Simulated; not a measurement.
# TlCdN3O6K2C2, revPBE: a self-consistent calculation at fixed positions

Program: an electronic-structure code (development build), plane waves with its own PAW datasets. The cell is a stack of two films. It was generated, and needn't be a real material.

## Input

Lengths are in Å, energies in eV and positions fractional. Keys for the starting density, mixing and convergence are left out.

```yaml
crystal:
  lattice:
    - [4.605952, -0.000736, -0.042939]
    - [-0.000736, 4.731297, -0.050314]
    - [-0.12463, -0.146038, 13.941719]
  atoms:
    - { symbol: Tl, position: [0.361196, 0.099037, 0.296465] }
    - { symbol: Cd, position: [0.858106, 0.609603, 0.065299] }
    - { symbol: "N", position: [0.881104, 0.60639, 0.299851] }
    - { symbol: "N", position: [0.349723, 0.607783, 0.06207] }
    - { symbol: "N", position: [0.845656, 0.093219, 0.068404] }
    - { symbol: O, position: [0.582758, 0.597749, 0.29896] }
    - { symbol: O, position: [0.103746, 0.599024, 0.294787] }
    - { symbol: O, position: [0.377497, 0.356353, 0.060923] }
    - { symbol: O, position: [0.372476, 0.852698, 0.060682] }
    - { symbol: O, position: [0.865294, 0.085065, 0.41639] }
    - { symbol: O, position: [0.874391, 0.083403, 0.185214] }
    - { symbol: K, position: [0.306533, 0.100949, 0.567275] }
    - { symbol: K, position: [0.298612, 0.078463, 0.791335] }
    - { symbol: C, position: [0.775922, 0.595978, 0.674179] }
    - { symbol: C, position: [0.764026, 0.602316, 0.919861] }
kpoints:
  mp_grid: { grid: [4, 4, 2], shift: [0.0, 0.5, 0.5] }
magnetization:
  spin_polarized: false
scf:
  occupations: { method: fermi_dirac, width: 0.0488 }
  lower_state_search: "off"
hamiltonian:
  pseudopotentials: { kind: paw }
  xc: revpbe
basis:
  ecutwfc: 420
```

## Result

- Free energy: -27831.6151 eV per cell, -1855.4410 eV per atom (its zero depends on the PAW datasets)
- Energy extrapolated to zero smearing: -27831.5441 eV per cell
- Valence electrons: 110
- k-points at the start of the run: 16
- Spin: not polarised

Electrons near each atom are the smooth valence density's integral over a sphere (radii in Å: Tl 1.40, Cd 1.40, N 1.02, O 0.95, K 1.40, C 1.06). The spheres may overlap, only waves up to 11 Å⁻¹ are summed, and the values aren't ionic charges.

| Atom | Electrons |
|---|---|
| Tl 1 | 11.17 |
| Cd 2 | 18.97 |
| N 3 | 6.51 |
| N 4 | 6.59 |
| N 5 | 4.48 |
| O 6 | 5.63 |
| O 7 | 6.46 |
| O 8 | 5.98 |
| O 9 | 6.06 |
| O 10 | 5.35 |
| O 11 | 5.45 |
| K 12 | 7.80 |
| K 13 | 7.79 |
| C 14 | 3.00 |
| C 15 | 3.20 |

Long-wave Fourier components of the smooth valence density, as its integral over the cell times exp(-iG·r), in electrons:

| h k l | d, Å | Re | Im |
|---|---|---|---|
| 0 0 1 | 13.938 | 22.4 | -35.1 |
| 0 0 2 | 6.969 | 1.74 | -13.6 |
| 0 1 0 | 4.731 | -0.55 | 4.61 |
| 0 0 3 | 4.646 | 22.9 | -17.1 |
| 1 0 0 | 4.605 | 3.33 | 2.39 |
| 0 1 -1 | 4.509 | -21.8 | 8.06 |
| 0 1 1 | 4.451 | -11.8 | 19.6 |
| 1 0 -1 | 4.397 | -3.65 | 15.0 |
| 1 0 1 | 4.349 | 11.1 | 4.14 |
| 0 1 -2 | 3.953 | -11.7 | -0.61 |
| 0 1 2 | 3.876 | -2.58 | 10.8 |
| 1 0 -2 | 3.875 | -0.52 | 11.4 |
| 1 0 2 | 3.810 | 7.94 | 4.43 |
| 0 0 4 | 3.484 | 4.25 | -46.8 |

This state isn't known to be the ground state.
